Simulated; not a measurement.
# Sn2Tb2Pd4, PBE +U: a self-consistent calculation at fixed positions

Program: an electronic-structure code (development build), plane waves with its own PAW datasets. The cell is a known structure type with other elements put in, at an estimated volume. It was generated, and needn't be a real material.

## Input

Lengths are in Å, energies in eV and positions fractional. Keys for the starting density, mixing and convergence are left out.

```yaml
crystal:
  lattice:
    - [0.0, 6.74498408, 6.74498408]
    - [3.37249204, 0.0, 3.37249204]
    - [3.37249204, 3.37249204, 0.0]
  atoms:
    - { symbol: Sn, position: [0.25, 0.5, 0.5] }
    - { symbol: Sn, position: [0.75, 0.5, 0.5] }
    - { symbol: Tb, position: [0.0, 0.0, 0.0], spin: 6.0 }
    - { symbol: Tb, position: [0.5, 0.0, 0.0], spin: -6.0 }
    - { symbol: Pd, position: [0.125, 0.25, 0.25], spin: 1.0 }
    - { symbol: Pd, position: [0.625, 0.25, 0.25], spin: -1.0 }
    - { symbol: Pd, position: [0.375, 0.75, 0.75], spin: 1.0 }
    - { symbol: Pd, position: [0.875, 0.75, 0.75], spin: -1.0 }
kpoints:
  mp_grid: { grid: [3, 5, 5], shift: [0.5, 0.0, 0.0] }
magnetization:
  spin_polarized: true
scf:
  occupations: { method: fermi_dirac, width: 0.051 }
hamiltonian:
  pseudopotentials: { kind: paw }
  xc: pbe
  hubbard:
    projectors: all-electron-ortho-atomic
    sites: [{ species: Tb, l: f, u_eff: 6.25 }]
basis:
  ecutwfc: 420
```

## Result

- Free energy: -59833.1093 eV per cell, -7479.1387 eV per atom (its zero depends on the PAW datasets)
- Energy extrapolated to zero smearing: -59833.0886 eV per cell
- Valence electrons: 138
- k-points at the start of the run: 38 (the crystal's symmetry wasn't imposed)
- Spin: collinear
- Total spin moment of the cell: about 0.0 μB

Electrons near each atom are the smooth valence density's integral over a sphere (radii in Å: Sn 1.40, Tb 1.40, Pd 1.40). The spheres may overlap, only waves up to 11 Å⁻¹ are summed, and the values aren't ionic charges. The spin moments are the program's own, from other spheres that don't overlap.

| Atom | Electrons | Spin moment, μB |
|---|---|---|
| Sn 1 | 12.30 | 0.00 |
| Sn 2 | 12.30 | 0.00 |
| Tb 3 | 16.81 | 6.06 |
| Tb 4 | 16.81 | -6.06 |
| Pd 5 | 17.35 | 0.00 |
| Pd 6 | 17.35 | 0.00 |
| Pd 7 | 17.35 | 0.00 |
| Pd 8 | 17.35 | 0.00 |

Long-wave Fourier components of the smooth valence density, as its integral over the cell times exp(-iG·r), in electrons:

| h k l | d, Å | Re | Im |
|---|---|---|---|
| 0 1 0 | 3.894 | 7.55 | 0.00 |
| 2 0 0 | 3.894 | 7.55 | 0.00 |
| 0 0 1 | 3.894 | 7.55 | 0.00 |
| 2 1 1 | 3.894 | 7.55 | 0.00 |
| 2 1 0 | 3.373 | -7.95 | 0.00 |
| 0 1 1 | 3.373 | -7.95 | 0.00 |
| 2 0 1 | 3.373 | -7.95 | 0.00 |
| 2 -1 0 | 2.385 | 68.9 | 0.00 |
| 0 1 -1 | 2.385 | 68.9 | 0.00 |
| 2 0 -1 | 2.385 | 68.9 | 0.00 |
| 2 2 1 | 2.385 | 68.9 | 0.00 |
| 4 1 1 | 2.385 | 68.9 | 0.00 |
| 2 1 2 | 2.385 | 68.9 | 0.00 |
| 0 2 1 | 2.034 | 4.84 | 0.00 |

This state isn't known to be the ground state. An open f shell has many self-consistent states, and a run often ends in a higher one.
